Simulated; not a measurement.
# Sn4Pr2Ni4, PBE: a self-consistent calculation at fixed positions

Program: an electronic-structure code (development build), plane waves with its own PAW datasets. The cell is strained, with displaced atoms. It was generated, and needn't be a real material.

## Input

Lengths are in Å, energies in eV and positions fractional. Keys for the starting density, mixing and convergence are left out.

```yaml
crystal:
  lattice:
    - [-2.259891, 2.247001, 5.028113]
    - [4.453453, -0.041227, -0.010975]
    - [2.177438, 6.35323, -4.894623]
  atoms:
    - { symbol: Sn, position: [0.079207, 0.383032, 0.308699] }
    - { symbol: Sn, position: [0.566343, 0.356977, 0.810708] }
    - { symbol: Sn, position: [0.445289, 0.62254, 0.197399] }
    - { symbol: Sn, position: [0.915836, 0.614194, 0.689258] }
    - { symbol: Pr, position: [0.02102, 0.994301, 0.00267] }
    - { symbol: Pr, position: [0.510713, 0.997771, 0.509951] }
    - { symbol: Ni, position: [0.131898, 0.209704, 0.639103] }
    - { symbol: Ni, position: [0.618093, 0.233903, 0.139682] }
    - { symbol: Ni, position: [0.357462, 0.758792, 0.875716] }
    - { symbol: Ni, position: [0.88897, 0.730968, 0.382374] }
kpoints:
  mp_grid: { grid: [4, 5, 3], shift: [0.5, 0.5, 0.5] }
magnetization:
  spin_polarized: false
scf:
  occupations: { method: fermi_dirac }
  lower_state_search: "off"
hamiltonian:
  pseudopotentials: { kind: paw }
  xc: pbe
basis:
  ecutwfc: 420
```

## Result

- Free energy: -61325.8679 eV per cell, -6132.5868 eV per atom (its zero depends on the PAW datasets)
- Energy extrapolated to zero smearing: -61325.3820 eV per cell
- Valence electrons: 154
- k-points at the start of the run: 30
- Spin: not polarised

Electrons near each atom are the smooth valence density's integral over a sphere (radii in Å: Sn 1.40, Pr 1.40, Ni 1.38). The spheres may overlap, only waves up to 11 Å⁻¹ are summed, and the values aren't ionic charges.

| Atom | Electrons |
|---|---|
| Sn 1 | 12.68 |
| Sn 2 | 12.74 |
| Sn 3 | 12.76 |
| Sn 4 | 12.79 |
| Pr 5 | 10.43 |
| Pr 6 | 10.43 |
| Ni 7 | 17.71 |
| Ni 8 | 17.71 |
| Ni 9 | 17.70 |
| Ni 10 | 17.73 |

Long-wave Fourier components of the smooth valence density, as its integral over the cell times exp(-iG·r), in electrons:

| h k l | d, Å | Re | Im |
|---|---|---|---|
| 0 0 1 | 7.808 | -0.99 | 0.71 |
| 1 0 0 | 5.340 | -0.06 | -2.80 |
| 1 0 -1 | 4.987 | -42.3 | -5.20 |
| 1 -1 -1 | 4.073 | -17.9 | -0.28 |
| 0 1 0 | 4.059 | -8.57 | -0.18 |
| 1 0 1 | 3.992 | -11.3 | -1.62 |
| 1 -1 0 | 3.921 | -1.66 | -8.31 |
| 0 0 2 | 3.904 | -18.3 | -0.20 |
| 0 1 1 | 3.857 | 1.90 | 3.71 |
| 1 0 -2 | 3.577 | -0.49 | -2.94 |
| 0 1 -1 | 3.391 | 0.69 | -5.56 |
| 1 -1 -2 | 3.365 | -0.45 | 4.88 |
| 1 -1 1 | 3.122 | -8.67 | 4.76 |
| 0 1 2 | 3.064 | -10.6 | 0.58 |

This state isn't known to be the ground state.
